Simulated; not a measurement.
# Be2Sr2Bi3, HSE06: a self-consistent calculation at fixed positions

Program: an electronic-structure code (development build), plane waves with its own PAW datasets. The cell is a crystal's, with a point defect. It was generated, and needn't be a real material.

## Input

Lengths are in Å, energies in eV and positions fractional. Keys for the starting density, mixing and convergence are left out.

```yaml
crystal:
  lattice:
    - [0.044809, 4.647922, -0.168701]
    - [4.716322, 0.044809, 0.057701]
    - [2.234865, 2.772355, -11.379432]
  atoms:
    - { symbol: Be, position: [0.791379, 0.307581, 0.497076] }
    - { symbol: Be, position: [0.293125, 0.705618, 0.489929] }
    - { symbol: Sr, position: [0.094321, 0.100143, 0.77502] }
    - { symbol: Sr, position: [0.868638, 0.891948, 0.220762] }
    - { symbol: Bi, position: [0.339262, 0.299273, 0.35377] }
    - { symbol: Bi, position: [0.650412, 0.687017, 0.647292] }
    - { symbol: Bi, position: [0.979156, 0.509352, 0.998068] }
kpoints:
  mp_grid: { grid: [3, 3, 1], shift: [0, 0, 0] }
magnetization:
  spin_polarized: false
scf:
  occupations: { method: fermi_dirac }
hamiltonian:
  pseudopotentials: { kind: paw }
  xc: hse06
basis:
  ecutwfc: 420
```

## Result

The hybrid ran on the mesh above. Its free energy and density were then corrected to a 4×4×2 mesh, by adding the change that a PBE run showed between the two meshes.

- Free energy: -44480.7542 eV per cell, -6354.3935 eV per atom (its zero depends on the PAW datasets)
- Valence electrons: 69
- k-points at the start of the run: 5
- Spin: not polarised

Electrons near each atom are the smooth valence density's integral over a sphere (radii in Å: Be 1.31, Sr 1.40, Bi 1.40). The spheres may overlap, only waves up to 11 Å⁻¹ are summed, and the values aren't ionic charges.

| Atom | Electrons |
|---|---|
| Be 1 | 1.31 |
| Be 2 | 1.29 |
| Sr 3 | 7.94 |
| Sr 4 | 7.95 |
| Bi 5 | 12.94 |
| Bi 6 | 12.91 |
| Bi 7 | 12.82 |

Long-wave Fourier components of the smooth valence density, as its integral over the cell times exp(-iG·r), in electrons:

| h k l | d, Å | Re | Im |
|---|---|---|---|
| 0 0 1 | 11.298 | -3.38 | 0.14 |
| 0 0 2 | 5.649 | -5.66 | 0.17 |
| 0 1 0 | 4.639 | -9.19 | 0.62 |
| 1 0 1 | 4.611 | 14.2 | 2.75 |
| 0 1 1 | 4.591 | -12.8 | 0.41 |
| 1 0 0 | 4.478 | 8.54 | 2.22 |
| 1 0 2 | 4.087 | 24.1 | 1.22 |
| 0 1 -1 | 4.044 | 4.37 | 1.53 |
| 0 1 2 | 3.950 | 3.10 | 0.76 |
| 1 0 -1 | 3.824 | 23.7 | 1.23 |
| 0 0 3 | 3.766 | 20.8 | -0.25 |
| 1 0 3 | 3.364 | -15.8 | -0.39 |
| 1 1 1 | 3.341 | 18.0 | 2.48 |
| 0 1 -2 | 3.306 | -32.6 | 0.08 |

This state isn't known to be the ground state.
